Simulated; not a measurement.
# Tl2Ge2Li4Se8, r2SCAN: a self-consistent calculation at fixed positions

Program: an electronic-structure code (development build), plane waves with its own PAW datasets. The cell is a known structure type with other elements put in, then strained and with its atoms displaced. It was generated, and needn't be a real material.

## Input

Lengths are in Å, energies in eV and positions fractional. Keys for the starting density, mixing and convergence are left out.

```yaml
crystal:
  lattice:
    - [8.261671, 0.000124, 0.000984]
    - [0.00011, 7.319109, 0.007833]
    - [0.00081, 0.007283, 6.80075]
  atoms:
    - { symbol: Tl, position: [0.994282, 0.855097, 0.3409] }
    - { symbol: Tl, position: [0.468523, 0.172424, 0.898481] }
    - { symbol: Ge, position: [0.504355, 0.781837, 0.382444] }
    - { symbol: Ge, position: [0.003149, 0.146522, 0.854596] }
    - { symbol: Li, position: [0.741719, 0.671798, 0.857207] }
    - { symbol: Li, position: [0.742221, 0.334998, 0.37181] }
    - { symbol: Li, position: [0.286894, 0.664408, 0.893899] }
    - { symbol: Li, position: [0.253438, 0.372126, 0.385609] }
    - { symbol: Se, position: [0.988922, 0.87626, 0.787325] }
    - { symbol: Se, position: [0.517255, 0.122855, 0.265892] }
    - { symbol: Se, position: [0.74925, 0.684903, 0.281016] }
    - { symbol: Se, position: [0.737471, 0.301888, 0.783994] }
    - { symbol: Se, position: [0.290483, 0.68711, 0.231969] }
    - { symbol: Se, position: [0.231341, 0.30637, 0.758462] }
    - { symbol: Se, position: [0.518386, 0.830477, 0.678921] }
    - { symbol: Se, position: [0.024878, 0.200351, 0.264162] }
kpoints:
  mp_grid: { grid: [2, 3, 3], shift: [0.0, 0.5, 0.0] }
magnetization:
  spin_polarized: false
scf:
  occupations: { method: fermi_dirac, width: 0.0163 }
  lower_state_search: "off"
hamiltonian:
  pseudopotentials: { kind: paw }
  xc: r2scan
basis:
  ecutwfc: 500
```

## Result

- Free energy: -76175.5706 eV per cell, -4760.9732 eV per atom (its zero depends on the PAW datasets)
- Energy extrapolated to zero smearing: -76175.5706 eV per cell
- Valence electrons: 194
- k-points at the start of the run: 10
- Spin: not polarised

Electrons near each atom are the smooth valence density's integral over a sphere (radii in Å: Tl 1.40, Ge 1.40, Li 1.40, Se 1.40). The spheres may overlap, only waves up to 11 Å⁻¹ are summed, and the values aren't ionic charges.

| Atom | Electrons |
|---|---|
| Tl 1 | 11.39 |
| Tl 2 | 11.47 |
| Ge 3 | 13.70 |
| Ge 4 | 13.34 |
| Li 5 | 2.58 |
| Li 6 | 2.62 |
| Li 7 | 2.64 |
| Li 8 | 2.73 |
| Se 9 | 15.40 |
| Se 10 | 15.08 |
| Se 11 | 15.29 |
| Se 12 | 15.10 |
| Se 13 | 15.31 |
| Se 14 | 15.26 |
| Se 15 | 15.41 |
| Se 16 | 15.03 |

Long-wave Fourier components of the smooth valence density, as its integral over the cell times exp(-iG·r), in electrons:

| h k l | d, Å | Re | Im |
|---|---|---|---|
| 1 0 0 | 8.262 | -4.03 | 0.99 |
| 0 1 0 | 7.319 | 28.6 | -0.26 |
| 0 0 1 | 6.801 | -1.83 | -2.97 |
| 1 1 0 | 5.479 | -0.02 | -12.9 |
| 1 -1 0 | 5.478 | 11.2 | 16.0 |
| 1 0 1 | 5.251 | 10.1 | 3.08 |
| 1 0 -1 | 5.250 | 12.1 | -12.7 |
| 0 1 1 | 4.987 | 30.2 | -20.4 |
| 0 1 -1 | 4.977 | -28.7 | -30.6 |
| 1 1 1 | 4.270 | 7.01 | 16.2 |
| 1 -1 -1 | 4.269 | -2.59 | -21.1 |
| 1 -1 1 | 4.263 | 2.57 | -2.87 |
| 1 1 -1 | 4.263 | 13.8 | 6.42 |
| 2 0 0 | 4.131 | 31.6 | -3.09 |

This state isn't known to be the ground state.
